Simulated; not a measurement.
# Sr2F2Zn2As2, r2SCAN: a self-consistent calculation at fixed positions

Program: an electronic-structure code (development build), plane waves with its own PAW datasets. The cell is a known structure type with other elements put in, at an estimated volume. It was generated, and needn't be a real material.

## Input

Lengths are in Å, energies in eV and positions fractional. Keys for the starting density, mixing and convergence are left out.

```yaml
crystal:
  lattice:
    - [4.123501, 0.0, 0.0]
    - [0.0, 4.123501, 0.0]
    - [0.0, 0.0, 9.216935]
  atoms:
    - { symbol: Sr, position: [0.25, 0.25, 0.3424] }
    - { symbol: Sr, position: [0.75, 0.75, 0.6576] }
    - { symbol: F, position: [0.25, 0.75, 0.5] }
    - { symbol: F, position: [0.75, 0.25, 0.5] }
    - { symbol: Zn, position: [0.25, 0.75, 0.0] }
    - { symbol: Zn, position: [0.75, 0.25, 0.0] }
    - { symbol: As, position: [0.75, 0.75, 0.1642] }
    - { symbol: As, position: [0.25, 0.25, 0.8358] }
kpoints:
  mp_grid: { grid: [5, 5, 2], shift: [0.5, 0.5, 0.0] }
magnetization:
  spin_polarized: false
scf:
  occupations: { method: fermi_dirac }
  lower_state_search: "off"
hamiltonian:
  pseudopotentials: { kind: paw }
  xc: r2scan
basis:
  ecutwfc: 500
```

## Result

- Free energy: -25121.3941 eV per cell, -3140.1743 eV per atom (its zero depends on the PAW datasets)
- Energy extrapolated to zero smearing: -25121.3941 eV per cell
- Valence electrons: 88
- k-points at the start of the run: 12
- Spin: not polarised

Electrons near each atom are the smooth valence density's integral over a sphere (radii in Å: Sr 1.40, F 0.96, Zn 1.40, As 1.40). The spheres may overlap, only waves up to 11 Å⁻¹ are summed, and the values aren't ionic charges.

| Atom | Electrons |
|---|---|
| Sr 1 | 7.98 |
| Sr 2 | 7.98 |
| F 3 | 6.74 |
| F 4 | 6.74 |
| Zn 5 | 11.31 |
| Zn 6 | 11.31 |
| As 7 | 14.27 |
| As 8 | 14.27 |

Long-wave Fourier components of the smooth valence density, as its integral over the cell times exp(-iG·r), in electrons:

| h k l | d, Å | Re | Im |
|---|---|---|---|
| 0 0 1 | 9.217 | 14.1 | 0.00 |
| 0 0 2 | 4.609 | 15.7 | 0.00 |
| 0 1 1 | 3.764 | 10.2 | 0.00 |
| 0 1 -1 | 3.764 | -10.2 | 0.00 |
| 1 0 1 | 3.764 | 10.2 | 0.00 |
| 1 0 -1 | 3.764 | -10.2 | 0.00 |
| 0 1 2 | 3.073 | 26.8 | 0.00 |
| 0 1 -2 | 3.073 | -26.8 | 0.00 |
| 1 0 2 | 3.073 | 26.8 | 0.00 |
| 1 0 -2 | 3.073 | -26.8 | 0.00 |
| 0 0 3 | 3.072 | -5.32 | 0.00 |
| 1 1 0 | 2.916 | -1.23 | 0.00 |
| 1 -1 0 | 2.916 | 1.23 | 0.00 |
| 1 1 1 | 2.780 | 0.34 | 0.00 |

This state isn't known to be the ground state.
